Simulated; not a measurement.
# ScAg, PBEsol: a self-consistent calculation at fixed positions

Program: an electronic-structure code (development build), plane waves with its own PAW datasets. The cell is a known structure type with other elements put in, at an estimated volume. It was generated, and needn't be a real material.

## Input

Lengths are in Å, energies in eV and positions fractional. Keys for the starting density, mixing and convergence are left out.

```yaml
crystal:
  lattice:
    - [3.47075, 0.0, 0.0]
    - [0.0, 3.47075, 0.0]
    - [0.0, 0.0, 3.47075]
  atoms:
    - { symbol: Sc, position: [0.5, 0.5, 0.5] }
    - { symbol: Ag, position: [0.0, 0.0, 0.0] }
kpoints:
  mp_grid: { grid: [5, 5, 5], shift: [0.5, 0.5, 0.5] }
magnetization:
  spin_polarized: false
scf:
  occupations: { method: fermi_dirac, width: 0.0724 }
  lower_state_search: "off"
hamiltonian:
  pseudopotentials: { kind: paw }
  xc: pbesol
basis:
  ecutwfc: 420
```

## Result

- Free energy: -9634.1247 eV per cell, -4817.0624 eV per atom (its zero depends on the PAW datasets)
- Energy extrapolated to zero smearing: -9634.0995 eV per cell
- Valence electrons: 30
- k-points at the start of the run: 10
- Spin: not polarised

Electrons near each atom are the smooth valence density's integral over a sphere (radii in Å: Sc 1.40, Ag 1.40). The spheres may overlap, only waves up to 11 Å⁻¹ are summed, and the values aren't ionic charges.

| Atom | Electrons |
|---|---|
| Sc 1 | 9.40 |
| Ag 2 | 18.12 |

Long-wave Fourier components of the smooth valence density, as its integral over the cell times exp(-iG·r), in electrons:

| h k l | d, Å | Re | Im |
|---|---|---|---|
| 0 0 1 | 3.471 | 6.88 | 0.00 |
| 0 1 0 | 3.471 | 6.88 | 0.00 |
| 1 0 0 | 3.471 | 6.88 | 0.00 |
| 0 1 1 | 2.454 | 15.7 | 0.00 |
| 0 1 -1 | 2.454 | 15.7 | 0.00 |
| 1 0 1 | 2.454 | 15.7 | 0.00 |
| 1 0 -1 | 2.454 | 15.7 | 0.00 |
| 1 1 0 | 2.454 | 15.7 | 0.00 |
| 1 -1 0 | 2.454 | 15.7 | 0.00 |
| 1 1 1 | 2.004 | 4.14 | 0.00 |
| 1 1 -1 | 2.004 | 4.14 | 0.00 |
| 1 -1 1 | 2.004 | 4.14 | 0.00 |
| 1 -1 -1 | 2.004 | 4.14 | 0.00 |
| 0 0 2 | 1.735 | 9.92 | 0.00 |

This state isn't known to be the ground state.
